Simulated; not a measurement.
# V2F6Rb2, r2SCAN: a self-consistent calculation at fixed positions

Program: an electronic-structure code (development build), plane waves with its own PAW datasets. The cell is disordered. It was generated, and needn't be a real material.

## Input

Lengths are in Å, energies in eV and positions fractional. Keys for the starting density, mixing and convergence are left out.

```yaml
crystal:
  lattice:
    - [5.191481, -0.060319, 0.266394]
    - [1.085696, 5.252934, 0.244944]
    - [0.698689, -0.369904, 6.156843]
  atoms:
    - { symbol: V, position: [0.149032, 0.207727, 0.845395] }
    - { symbol: V, position: [0.281196, 0.669191, 0.646059] }
    - { symbol: F, position: [0.773868, 0.8652, 0.143874] }
    - { symbol: F, position: [0.110494, 0.117253, 0.202309] }
    - { symbol: F, position: [0.732079, 0.596551, 0.69085] }
    - { symbol: F, position: [0.347141, 0.986608, 0.338269] }
    - { symbol: F, position: [0.77241, 0.58152, 0.422666] }
    - { symbol: F, position: [0.165016, 0.31536, 0.38454] }
    - { symbol: Rb, position: [0.73864, 0.0653, 0.543505] }
    - { symbol: Rb, position: [0.536812, 0.474117, 0.093813] }
kpoints:
  mp_grid: { grid: [4, 4, 3], shift: [0.0, 0.5, 0.5] }
magnetization:
  spin_polarized: false
scf:
  occupations: { method: fermi_dirac }
  lower_state_search: "off"
hamiltonian:
  pseudopotentials: { kind: paw }
  xc: r2scan
basis:
  ecutwfc: 500
```

## Result

- Free energy: -17232.7901 eV per cell, -1723.2790 eV per atom (its zero depends on the PAW datasets)
- Energy extrapolated to zero smearing: -17232.5819 eV per cell
- Valence electrons: 86
- k-points at the start of the run: 24
- Spin: not polarised

Electrons near each atom are the smooth valence density's integral over a sphere (radii in Å: V 1.40, F 0.96, Rb 1.40). The spheres may overlap, only waves up to 11 Å⁻¹ are summed, and the values aren't ionic charges.

| Atom | Electrons |
|---|---|
| V 1 | 11.54 |
| V 2 | 11.45 |
| F 3 | 6.63 |
| F 4 | 6.69 |
| F 5 | 6.69 |
| F 6 | 6.68 |
| F 7 | 6.66 |
| F 8 | 6.69 |
| Rb 9 | 7.53 |
| Rb 10 | 7.51 |

Long-wave Fourier components of the smooth valence density, as its integral over the cell times exp(-iG·r), in electrons:

| h k l | d, Å | Re | Im |
|---|---|---|---|
| 0 0 1 | 6.122 | -12.0 | -2.50 |
| 0 1 0 | 5.267 | -0.81 | -2.58 |
| 1 0 0 | 5.031 | 3.08 | -6.67 |
| 1 0 1 | 4.246 | 5.35 | -0.41 |
| 1 1 0 | 4.052 | -8.38 | -17.2 |
| 0 1 -1 | 4.038 | 7.97 | 3.32 |
| 0 1 1 | 3.949 | -0.26 | -17.6 |
| 1 0 -1 | 3.606 | -2.37 | -1.50 |
| 1 1 1 | 3.574 | 0.24 | 7.45 |
| 1 -1 0 | 3.330 | 19.9 | 5.29 |
| 1 1 -1 | 3.212 | 3.78 | -7.15 |
| 1 -1 1 | 3.090 | 9.33 | -6.57 |
| 0 0 2 | 3.061 | -8.80 | -3.67 |
| 1 0 2 | 2.831 | 8.17 | 17.5 |

This state isn't known to be the ground state.
